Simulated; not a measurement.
# Cu12S12, a composed functional: a self-consistent calculation at fixed positions

Program: an electronic-structure code (development build), plane waves with its own PAW datasets. The cell is a crystal's, with a point defect. It was generated, and needn't be a real material.

## Input

Lengths are in Å, energies in eV and positions fractional. Keys for the starting density, mixing and convergence are left out.

```yaml
crystal:
  lattice:
    - [5.711439, 3.534592, 0.054554]
    - [-1.771695, 3.305757, 0.015191]
    - [0.084827, 0.124573, 15.341852]
  atoms:
    - { symbol: Cu, position: [0.172758, 0.504453, 0.749468] }
    - { symbol: Cu, position: [0.666208, 0.005843, 0.748887] }
    - { symbol: Cu, position: [0.325847, 0.009636, 0.253356] }
    - { symbol: Cu, position: [0.836919, 0.482962, 0.251892] }
    - { symbol: Cu, position: [0.165926, 0.496953, 0.105386] }
    - { symbol: Cu, position: [0.670335, 0.003178, 0.106254] }
    - { symbol: Cu, position: [0.327113, 0.993973, 0.609776] }
    - { symbol: Cu, position: [0.832047, 0.477163, 0.604163] }
    - { symbol: Cu, position: [0.159071, 0.488391, 0.39331] }
    - { symbol: Cu, position: [0.656891, 0.00765, 0.39443] }
    - { symbol: Cu, position: [0.335666, 0.011071, 0.890896] }
    - { symbol: S, position: [0.832962, 0.502458, 0.894217] }
    - { symbol: S, position: [0.164081, 0.493414, 0.250153] }
    - { symbol: S, position: [0.666882, 0.98529, 0.248898] }
    - { symbol: S, position: [0.326614, 4.8e-05, 0.750298] }
    - { symbol: S, position: [0.83576, 0.495874, 0.751491] }
    - { symbol: S, position: [0.990045, 0.996925, 0.060647] }
    - { symbol: S, position: [0.498364, 0.502321, 0.059624] }
    - { symbol: S, position: [0.99724, 0.974364, 0.560259] }
    - { symbol: Cu, position: [0.506018, 0.507462, 0.565386] }
    - { symbol: S, position: [0.999844, 0.998179, 0.441988] }
    - { symbol: S, position: [0.506094, 0.485559, 0.437951] }
    - { symbol: S, position: [0.993868, 0.999577, 0.938976] }
    - { symbol: S, position: [0.497863, 0.490252, 0.938204] }
kpoints:
  mp_grid: { grid: [3, 5, 2], shift: [0.5, 0.0, 0.0] }
magnetization:
  spin_polarized: false
scf:
  occupations: { method: gaussian, width: 0.0257 }
  lower_state_search: "off"
hamiltonian:
  pseudopotentials: { kind: paw }
  xc: { exchange: b88, correlation: lyp }
basis:
  ecutwfc: 420
```

## Result

- Free energy: -90484.6748 eV per cell, -3770.1948 eV per atom (its zero depends on the PAW datasets)
- Energy extrapolated to zero smearing: -90484.6736 eV per cell
- Valence electrons: 300
- k-points at the start of the run: 16
- Spin: not polarised

Electrons near each atom are the smooth valence density's integral over a sphere (radii in Å: Cu 1.40, S 1.32). The spheres may overlap, only waves up to 11 Å⁻¹ are summed, and the values aren't ionic charges.

| Atom | Electrons |
|---|---|
| Cu 1 | 18.98 |
| Cu 2 | 18.84 |
| Cu 3 | 18.91 |
| Cu 4 | 18.91 |
| Cu 5 | 18.80 |
| Cu 6 | 18.93 |
| Cu 7 | 18.77 |
| Cu 8 | 18.85 |
| Cu 9 | 18.82 |
| Cu 10 | 18.92 |
| Cu 11 | 18.88 |
| S 12 | 5.52 |
| S 13 | 5.84 |
| S 14 | 5.74 |
| S 15 | 5.88 |
| S 16 | 5.71 |
| S 17 | 5.87 |
| S 18 | 5.86 |
| S 19 | 5.95 |
| Cu 20 | 19.03 |
| S 21 | 5.94 |
| S 22 | 5.77 |
| S 23 | 5.86 |
| S 24 | 5.86 |

Long-wave Fourier components of the smooth valence density, as the integral over the cell of the density times exp(-iG·r), in electrons:

| h k l | d, Å | Re | Im |
|---|---|---|---|
| 0 0 1 | 15.340 | -22.8 | -2.14 |
| 0 0 2 | 7.670 | -24.5 | -21.1 |
| 1 0 0 | 6.703 | -18.1 | -10.9 |
| 1 0 1 | 6.180 | 14.1 | -19.8 |
| 1 0 -1 | 6.105 | -0.85 | 2.28 |
| 0 0 3 | 5.113 | 3.04 | -0.25 |
| 1 0 2 | 5.089 | 1.99 | 2.82 |
| 1 0 -2 | 5.006 | -21.2 | -0.94 |
| 1 0 3 | 4.098 | 14.6 | -12.8 |
| 1 0 -3 | 4.033 | -2.79 | 17.9 |
| 0 0 4 | 3.835 | -24.7 | -20.1 |
| 0 1 0 | 3.743 | 0.20 | -7.01 |
| 0 1 1 | 3.643 | 18.0 | 3.99 |
| 0 1 -1 | 3.630 | 23.2 | -2.85 |

This state isn't known to be the ground state.
